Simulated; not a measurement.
# Sn2Li3Au2, r2SCAN: a self-consistent calculation at fixed positions

Program: an electronic-structure code (development build), plane waves with its own PAW datasets. The cell is a crystal's, with a point defect. It was generated, and needn't be a real material.

## Input

Lengths are in Å, energies in eV and positions fractional. Keys for the starting density, mixing and convergence are left out.

```yaml
crystal:
  lattice:
    - [-3.194966, -0.066378, 3.283952]
    - [3.32561, -0.035868, 3.414596]
    - [0.03051, 6.425961, -0.102246]
  atoms:
    - { symbol: Sn, position: [0.95227, 0.926908, 0.023031] }
    - { symbol: Sn, position: [0.487061, 0.590081, 0.490143] }
    - { symbol: Li, position: [0.014585, 0.028756, 0.517781] }
    - { symbol: Li, position: [0.047061, 0.50997, 0.22643] }
    - { symbol: Li, position: [0.528246, 0.047795, 0.777503] }
    - { symbol: Au, position: [0.056841, 0.514738, 0.774466] }
    - { symbol: Au, position: [0.483476, 0.016473, 0.260401] }
kpoints:
  mp_grid: { grid: [4, 4, 3], shift: [0.0, 0.0, 0.0] }
magnetization:
  spin_polarized: false
scf:
  occupations: { method: tetrahedron }
  lower_state_search: "off"
hamiltonian:
  pseudopotentials: { kind: paw }
  xc: r2scan
basis:
  ecutwfc: 500
```

## Result

- Free energy: -39021.3538 eV per cell, -5574.4791 eV per atom (its zero depends on the PAW datasets)
- Valence electrons: 75
- k-points at the start of the run: 26
- Spin: not polarised

Electrons near each atom are the smooth valence density's integral over a sphere (radii in Å: Sn 1.40, Li 1.40, Au 1.40). The spheres may overlap, only waves up to 11 Å⁻¹ are summed, and the values aren't ionic charges.

| Atom | Electrons |
|---|---|
| Sn 1 | 12.39 |
| Sn 2 | 12.31 |
| Li 3 | 2.66 |
| Li 4 | 2.79 |
| Li 5 | 2.64 |
| Au 6 | 17.87 |
| Au 7 | 17.94 |

Long-wave Fourier components of the smooth valence density, as its integral over the cell times exp(-iG·r), in electrons:

| h k l | d, Å | Re | Im |
|---|---|---|---|
| 0 0 1 | 6.423 | -0.30 | -2.40 |
| 0 1 0 | 4.764 | 2.69 | 9.61 |
| 1 0 0 | 4.579 | 0.90 | -5.11 |
| 0 1 -1 | 3.854 | 12.8 | 24.0 |
| 0 1 1 | 3.800 | 10.7 | -24.5 |
| 1 0 -1 | 3.780 | 16.8 | -19.1 |
| 1 0 1 | 3.679 | 21.9 | 24.9 |
| 1 1 0 | 3.346 | -11.6 | 8.63 |
| 1 -1 0 | 3.258 | -10.7 | 4.97 |
| 0 0 2 | 3.212 | -8.98 | 3.68 |
| 1 1 -1 | 3.006 | 0.20 | 10.6 |
| 1 1 1 | 2.930 | -8.86 | 10.9 |
| 1 -1 -1 | 2.918 | 2.72 | -4.43 |
| 1 -1 1 | 2.894 | -6.39 | -6.57 |

This state isn't known to be the ground state.
